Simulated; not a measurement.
# NpO2, B3LYP: a self-consistent calculation at fixed positions

Program: an electronic-structure code (development build), plane waves with its own PAW datasets. The cell matches entry 9009025 of the Crystallography Open Database, at 1.013 times its volume per atom.

## Input

Lengths are in Å, energies in eV and positions fractional. Keys for the starting density, mixing and convergence are left out.

```yaml
crystal:
  lattice:
    - [0.0, 2.728754, 2.728754]
    - [2.728754, 0.0, 2.728754]
    - [2.728754, 2.728754, 0.0]
  atoms:
    - { symbol: Np, position: [0.0, 0.0, 0.0], spin: 3.0 }
    - { symbol: O, position: [0.25, 0.25, 0.25] }
    - { symbol: O, position: [0.75, 0.75, 0.75] }
kpoints:
  mp_grid: { grid: [6, 6, 6], shift: [0, 0, 0] }
magnetization:
  spin_polarized: true
scf:
  occupations: { method: fermi_dirac }
hamiltonian:
  pseudopotentials: { kind: paw }
  xc: b3lyp
basis:
  ecutwfc: 420
```

## Result

- Free energy: -15719.1323 eV per cell, -5239.7108 eV per atom (its zero depends on the PAW datasets)
- Energy extrapolated to zero smearing: -15719.1323 eV per cell
- Valence electrons: 27
- k-points at the start of the run: 16
- Spin: collinear
- Total spin moment of the cell: about 3.0 μB

Electrons near each atom are the smooth valence density's integral over a sphere (radii in Å: Np 1.40, O 0.95). The spheres may overlap, only waves up to 11 Å⁻¹ are summed, and the values aren't ionic charges. The spin moments are the program's own, from other spheres that don't overlap.

| Atom | Electrons | Spin moment, μB |
|---|---|---|
| Np 1 | 11.98 | 2.70 |
| O 2 | 5.78 | -0.01 |
| O 3 | 5.78 | -0.01 |

Long-wave Fourier components of the smooth valence density, as the integral over the cell of the density times exp(-iG·r), in electrons:

| h k l | d, Å | Re | Im |
|---|---|---|---|
| 0 0 1 | 3.151 | 6.96 | 0.00 |
| 0 1 0 | 3.151 | 6.96 | 0.00 |
| 1 0 0 | 3.151 | 6.96 | 0.00 |
| 1 1 1 | 3.151 | 6.96 | 0.00 |
| 0 1 1 | 2.729 | -2.99 | 0.00 |
| 1 0 1 | 2.729 | -2.99 | 0.00 |
| 1 1 0 | 2.729 | -2.99 | 0.00 |
| 0 1 -1 | 1.929 | 8.41 | 0.00 |
| 1 0 -1 | 1.929 | 8.41 | 0.00 |
| 1 1 2 | 1.929 | 8.41 | 0.00 |
| 1 2 1 | 1.929 | 8.41 | 0.00 |
| 1 -1 0 | 1.929 | 8.41 | 0.00 |
| 2 1 1 | 1.929 | 8.41 | 0.00 |
| 0 1 2 | 1.645 | 1.41 | 0.00 |

This state isn't known to be the ground state. An open f shell has many self-consistent states, and a run often ends in a higher one.
